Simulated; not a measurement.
# Ba4Bi2Sb2O12, r2SCAN: a self-consistent calculation at fixed positions

Program: an electronic-structure code (development build), plane waves with its own PAW datasets. The cell is a slab in vacuum. It was generated, and needn't be a real material.

## Input

Lengths are in Å, energies in eV and positions fractional. Keys for the starting density, mixing and convergence are left out.

```yaml
crystal:
  lattice:
    - [6.041584, 0.0, 0.0]
    - [-2.860009, 5.278299, 0.0]
    - [0.0, 0.0, 25.50220888]
  atoms:
    - { symbol: Ba, position: [0.38027, 0.663813, 0.37773648] }
    - { symbol: Ba, position: [0.705078, 0.292779, 0.57760085] }
    - { symbol: Ba, position: [0.994677, 0.964599, 0.47068643] }
    - { symbol: Ba, position: [0.331596, 0.558237, 0.67741138] }
    - { symbol: Bi, position: [0.971105, 0.929753, 0.32258862] }
    - { symbol: Bi, position: [0.356808, 0.570258, 0.5177871] }
    - { symbol: Sb, position: [0.743527, 0.283525, 0.42170579] }
    - { symbol: Sb, position: [0.028408, 0.965222, 0.61748636] }
    - { symbol: O, position: [0.576445, 0.018895, 0.47460914] }
    - { symbol: O, position: [0.875288, 0.667572, 0.66706405] }
    - { symbol: O, position: [0.836587, 0.594474, 0.36044719] }
    - { symbol: O, position: [0.132458, 0.199245, 0.5665178] }
    - { symbol: O, position: [0.374889, 0.116385, 0.38409717] }
    - { symbol: O, position: [0.702914, 0.753591, 0.57186045] }
    - { symbol: O, position: [0.531548, 0.446484, 0.45755568] }
    - { symbol: O, position: [0.907336, 0.127609, 0.66403151] }
    - { symbol: O, position: [0.027657, 0.503824, 0.45132951] }
    - { symbol: O, position: [0.308632, 0.098275, 0.65788755] }
    - { symbol: O, position: [0.805321, 0.053793, 0.37968454] }
    - { symbol: O, position: [0.17735, 0.707372, 0.57854914] }
kpoints:
  mp_grid: { grid: [4, 4, 1], shift: [0.5, 0.0, 0.0] }
magnetization:
  spin_polarized: false
scf:
  occupations: { method: fermi_dirac }
hamiltonian:
  pseudopotentials: { kind: paw }
  xc: r2scan
basis:
  ecutwfc: 500
```

## Result

- Free energy: -68503.9428 eV per cell, -3425.1971 eV per atom (its zero depends on the PAW datasets)
- Energy extrapolated to zero smearing: -68503.7967 eV per cell
- Valence electrons: 172
- k-points at the start of the run: 8
- Spin: not polarised

Electrons near each atom are the smooth valence density's integral over a sphere (radii in Å: Ba 1.40, Bi 1.40, Sb 1.40, O 0.95). The spheres may overlap, only waves up to 11 Å⁻¹ are summed, and the values aren't ionic charges.

| Atom | Electrons |
|---|---|
| Ba 1 | 7.39 |
| Ba 2 | 7.34 |
| Ba 3 | 7.37 |
| Ba 4 | 7.29 |
| Bi 5 | 12.90 |
| Bi 6 | 12.70 |
| Sb 7 | 14.03 |
| Sb 8 | 14.42 |
| O 9 | 5.70 |
| O 10 | 5.56 |
| O 11 | 5.66 |
| O 12 | 5.85 |
| O 13 | 5.56 |
| O 14 | 5.66 |
| O 15 | 5.68 |
| O 16 | 5.69 |
| O 17 | 5.86 |
| O 18 | 5.76 |
| O 19 | 5.84 |
| O 20 | 5.60 |

Long-wave Fourier components of the smooth valence density, as its integral over the cell times exp(-iG·r), in electrons:

| h k l | d, Å | Re | Im |
|---|---|---|---|
| 0 0 1 | 25.502 | -131 | 2.45 |
| 0 0 2 | 12.751 | 41.3 | -0.66 |
| 0 0 3 | 8.501 | 26.9 | -4.91 |
| 0 0 4 | 6.376 | -37.6 | 9.09 |
| 1 0 0 | 5.312 | 19.3 | 6.15 |
| 0 1 0 | 5.278 | 10.2 | 2.31 |
| 1 0 1 | 5.200 | 5.27 | -1.63 |
| 1 0 -1 | 5.200 | -22.7 | -8.01 |
| 1 -1 0 | 5.174 | 16.6 | 0.54 |
| 0 1 1 | 5.169 | -4.00 | -1.14 |
| 0 1 -1 | 5.169 | -1.87 | 3.69 |
| 0 0 5 | 5.100 | 11.5 | -7.53 |
| 1 -1 1 | 5.071 | -10.2 | 4.21 |
| 1 -1 -1 | 5.071 | -3.89 | -10.3 |

This state isn't known to be the ground state.
